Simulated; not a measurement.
# RuCl2O2H4, r2SCAN: a self-consistent calculation at fixed positions

Program: an electronic-structure code (development build), plane waves with its own PAW datasets. The cell is a known structure type with other elements put in, at an estimated volume. It was generated, and needn't be a real material.

## Input

Lengths are in Å, energies in eV and positions fractional. Keys for the starting density, mixing and convergence are left out.

```yaml
crystal:
  lattice:
    - [3.71391, 4.29746, 0.0]
    - [3.71391, -4.29746, 0.0]
    - [0.571266, 0.0, -3.623206]
  atoms:
    - { symbol: Ru, position: [0.0, 0.0, 0.0] }
    - { symbol: Cl, position: [0.2441, 0.2441, 0.4297] }
    - { symbol: Cl, position: [0.7559, 0.7559, 0.5703] }
    - { symbol: O, position: [0.2363, 0.7637, 0.0] }
    - { symbol: O, position: [0.7637, 0.2363, 0.0] }
    - { symbol: H, position: [0.390414, 0.770499, 0.852232] }
    - { symbol: H, position: [0.229501, 0.609586, 0.147768] }
    - { symbol: H, position: [0.609586, 0.229501, 0.147768] }
    - { symbol: H, position: [0.770499, 0.390414, 0.852232] }
kpoints:
  mp_grid: { grid: [3, 3, 5], shift: [0.5, 0.5, 0.5] }
magnetization:
  spin_polarized: false
scf:
  occupations: { method: fermi_dirac }
  lower_state_search: "off"
hamiltonian:
  pseudopotentials: { kind: paw }
  xc: r2scan
basis:
  ecutwfc: 500
```

## Result

- Free energy: -9260.6476 eV per cell, -1028.9608 eV per atom (its zero depends on the PAW datasets)
- Energy extrapolated to zero smearing: -9260.6442 eV per cell
- Valence electrons: 46
- k-points at the start of the run: 16
- Spin: not polarised

Electrons near each atom are the smooth valence density's integral over a sphere (radii in Å: Ru 1.40, Cl 1.28, O 0.95, H 0.66). The spheres may overlap, only waves up to 11 Å⁻¹ are summed, and the values aren't ionic charges.

| Atom | Electrons |
|---|---|
| Ru 1 | 14.99 |
| Cl 2 | 6.22 |
| Cl 3 | 6.22 |
| O 4 | 6.05 |
| O 5 | 6.05 |
| H 6 | 1.03 |
| H 7 | 1.03 |
| H 8 | 1.03 |
| H 9 | 1.03 |

Long-wave Fourier components of the smooth valence density, as its integral over the cell times exp(-iG·r), in electrons:

| h k l | d, Å | Re | Im |
|---|---|---|---|
| 1 0 0 | 5.580 | 14.0 | 0.00 |
| 0 1 0 | 5.580 | 14.0 | 0.00 |
| 1 -1 0 | 4.298 | 9.84 | 0.00 |
| 1 1 0 | 3.669 | 13.6 | 0.00 |
| 0 0 1 | 3.623 | 14.5 | 0.00 |
| 0 1 1 | 3.218 | 6.75 | 0.00 |
| 1 0 1 | 3.218 | 6.75 | 0.00 |
| 0 1 -1 | 2.887 | 12.6 | 0.00 |
| 1 0 -1 | 2.887 | 12.6 | 0.00 |
| 1 1 1 | 2.806 | 24.8 | 0.00 |
| 2 0 0 | 2.790 | -6.45 | 0.00 |
| 0 2 0 | 2.790 | -6.45 | 0.00 |
| 1 -1 1 | 2.770 | -5.88 | 0.00 |
| 1 -1 -1 | 2.770 | -5.88 | 0.00 |

This state isn't known to be the ground state.
